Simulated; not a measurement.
# K2MnCl6, PBEsol +U: a self-consistent calculation at fixed positions

Program: an electronic-structure code (development build), plane waves with its own PAW datasets. The cell is a known structure type with other elements put in, at an estimated volume. It was generated, and needn't be a real material.

## Input

Lengths are in Å, energies in eV and positions fractional. Keys for the starting density, mixing and convergence are left out.

```yaml
crystal:
  lattice:
    - [0.0, 4.05347403, 4.05347403]
    - [4.05347403, 0.0, 4.05347403]
    - [4.05347403, 4.05347403, 0.0]
  atoms:
    - { symbol: K, position: [0.25, 0.25, 0.25] }
    - { symbol: K, position: [0.75, 0.75, 0.75] }
    - { symbol: Mn, position: [0.0, 0.0, 0.0] }
    - { symbol: Cl, position: [0.7621, 0.2379, 0.2379] }
    - { symbol: Cl, position: [0.2379, 0.7621, 0.2379] }
    - { symbol: Cl, position: [0.2379, 0.7621, 0.7621] }
    - { symbol: Cl, position: [0.7621, 0.2379, 0.7621] }
    - { symbol: Cl, position: [0.2379, 0.2379, 0.7621] }
    - { symbol: Cl, position: [0.7621, 0.7621, 0.2379] }
kpoints:
  mp_grid: { grid: [4, 4, 4], shift: [0.0, 0.0, 0.0] }
magnetization:
  spin_polarized: true
scf:
  occupations: { method: fermi_dirac, width: 0.0242 }
hamiltonian:
  pseudopotentials: { kind: paw }
  xc: pbesol
  hubbard:
    projectors: all-electron-atomic
    sites: [{ species: Mn, l: d, u_eff: 2.08 }]
basis:
  ecutwfc: 420
```

## Result

- Free energy: -13266.7254 eV per cell, -1474.0806 eV per atom (its zero depends on the PAW datasets)
- Energy extrapolated to zero smearing: -13266.7254 eV per cell
- Valence electrons: 75
- k-points at the start of the run: 8
- Spin: collinear
- Total spin moment of the cell: about 3.0 μB

Electrons near each atom are the smooth valence density's integral over a sphere (radii in Å: K 1.40, Mn 1.40, Cl 1.28). The spheres may overlap, only waves up to 11 Å⁻¹ are summed, and the values aren't ionic charges. The spin moments are the program's own, from other spheres that don't overlap.

| Atom | Electrons | Spin moment, μB |
|---|---|---|
| K 1 | 8.08 | 0.02 |
| K 2 | 8.08 | 0.02 |
| Mn 3 | 18.05 | 2.09 |
| Cl 4 | 6.67 | 0.04 |
| Cl 5 | 6.67 | 0.04 |
| Cl 6 | 6.67 | 0.04 |
| Cl 7 | 6.67 | 0.04 |
| Cl 8 | 6.67 | 0.04 |
| Cl 9 | 6.67 | 0.04 |

Eigenvalues of the Hubbard occupation matrices (spin up; spin down):

- Mn 3 3d: 0.72 0.72 0.98 0.98 0.98; 0.36 0.36 0.36 0.64 0.64

Long-wave Fourier components of the smooth valence density, as its integral over the cell times exp(-iG·r), in electrons:

| h k l | d, Å | Re | Im |
|---|---|---|---|
| 0 0 1 | 4.681 | 15.0 | 0.00 |
| 0 1 0 | 4.681 | 15.0 | 0.00 |
| 1 0 0 | 4.681 | 15.0 | 0.00 |
| 1 1 1 | 4.681 | 15.0 | 0.00 |
| 0 1 1 | 4.053 | 8.99 | 0.00 |
| 1 0 1 | 4.053 | 8.99 | 0.00 |
| 1 1 0 | 4.053 | 8.99 | 0.00 |
| 0 1 -1 | 2.866 | 13.2 | 0.00 |
| 1 0 -1 | 2.866 | 13.2 | 0.00 |
| 1 1 2 | 2.866 | 13.2 | 0.00 |
| 1 2 1 | 2.866 | 13.2 | 0.00 |
| 1 -1 0 | 2.866 | 13.2 | 0.00 |
| 2 1 1 | 2.866 | 13.2 | 0.00 |
| 0 1 2 | 2.444 | 8.67 | 0.00 |

This state isn't known to be the ground state.
